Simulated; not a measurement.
# Cs2F6YPt, r2SCAN with spin-orbit coupling: a self-consistent calculation at fixed positions

Program: an electronic-structure code (development build), plane waves with its own PAW datasets. The cell is a known structure type with other elements put in, at an estimated volume. It was generated, and needn't be a real material.

## Input

Lengths are in Å, energies in eV and positions fractional. Keys for the starting density, mixing and convergence are left out.

```yaml
crystal:
  lattice:
    - [0.0, 4.54659, 4.54659]
    - [4.54659, 0.0, 4.54659]
    - [4.54659, 4.54659, 0.0]
  atoms:
    - { symbol: Cs, position: [0.25, 0.25, 0.25] }
    - { symbol: Cs, position: [0.75, 0.75, 0.75] }
    - { symbol: F, position: [0.78, 0.22, 0.22] }
    - { symbol: F, position: [0.22, 0.78, 0.22] }
    - { symbol: F, position: [0.22, 0.78, 0.78] }
    - { symbol: F, position: [0.78, 0.22, 0.78] }
    - { symbol: F, position: [0.22, 0.22, 0.78] }
    - { symbol: F, position: [0.78, 0.78, 0.22] }
    - { symbol: "Y", position: [0.0, 0.0, 0.0] }
    - { symbol: Pt, position: [0.5, 0.5, 0.5] }
kpoints:
  mp_grid: { grid: [4, 4, 4], shift: [0.0, 0.0, 0.0] }
magnetization:
  noncollinear: true
  spin_orbit: true
scf:
  occupations: { method: fermi_dirac }
hamiltonian:
  pseudopotentials: { kind: paw_fr }
  xc: r2scan
total_charge: 2
basis:
  ecutwfc: 500
```

## Result

- Free energy: -32591.0350 eV per cell, -3259.1035 eV per atom (its zero depends on the PAW datasets)
- Energy extrapolated to zero smearing: -32590.9490 eV per cell
- Valence electrons: 87
- k-points at the start of the run: 8
- Spin: spinor wavefunctions, with every site's spin moment under 0.01 μB

Electrons near each atom are the smooth valence density's integral over a sphere (radii in Å: Cs 1.40, F 0.96, Y 1.40, Pt 1.40). The spheres may overlap, only waves up to 11 Å⁻¹ are summed, and the values aren't ionic charges.

| Atom | Electrons |
|---|---|
| Cs 1 | 6.63 |
| Cs 2 | 6.63 |
| F 3 | 6.68 |
| F 4 | 6.68 |
| F 5 | 6.68 |
| F 6 | 6.68 |
| F 7 | 6.68 |
| F 8 | 6.68 |
| Y 9 | 9.74 |
| Pt 10 | 15.81 |

Long-wave Fourier components of the smooth valence density, as its integral over the cell times exp(-iG·r), in electrons:

| h k l | d, Å | Re | Im |
|---|---|---|---|
| 0 0 1 | 5.250 | 0.86 | 0.00 |
| 0 1 0 | 5.250 | 0.86 | 0.00 |
| 1 0 0 | 5.250 | 0.86 | 0.00 |
| 1 1 1 | 5.250 | 0.86 | 0.00 |
| 0 1 1 | 4.547 | 24.0 | 0.00 |
| 1 0 1 | 4.547 | 24.0 | 0.00 |
| 1 1 0 | 4.547 | 24.0 | 0.00 |
| 0 1 -1 | 3.215 | 13.9 | 0.00 |
| 1 0 -1 | 3.215 | 13.9 | 0.00 |
| 1 1 2 | 3.215 | 13.9 | 0.00 |
| 1 2 1 | 3.215 | 13.9 | 0.00 |
| 1 -1 0 | 3.215 | 13.9 | 0.00 |
| 2 1 1 | 3.215 | 13.9 | 0.00 |
| 0 1 2 | 2.742 | -6.68 | 0.00 |

A later search on this cell and these settings reached a state 21 meV per atom lower, so the state above isn't the ground state.
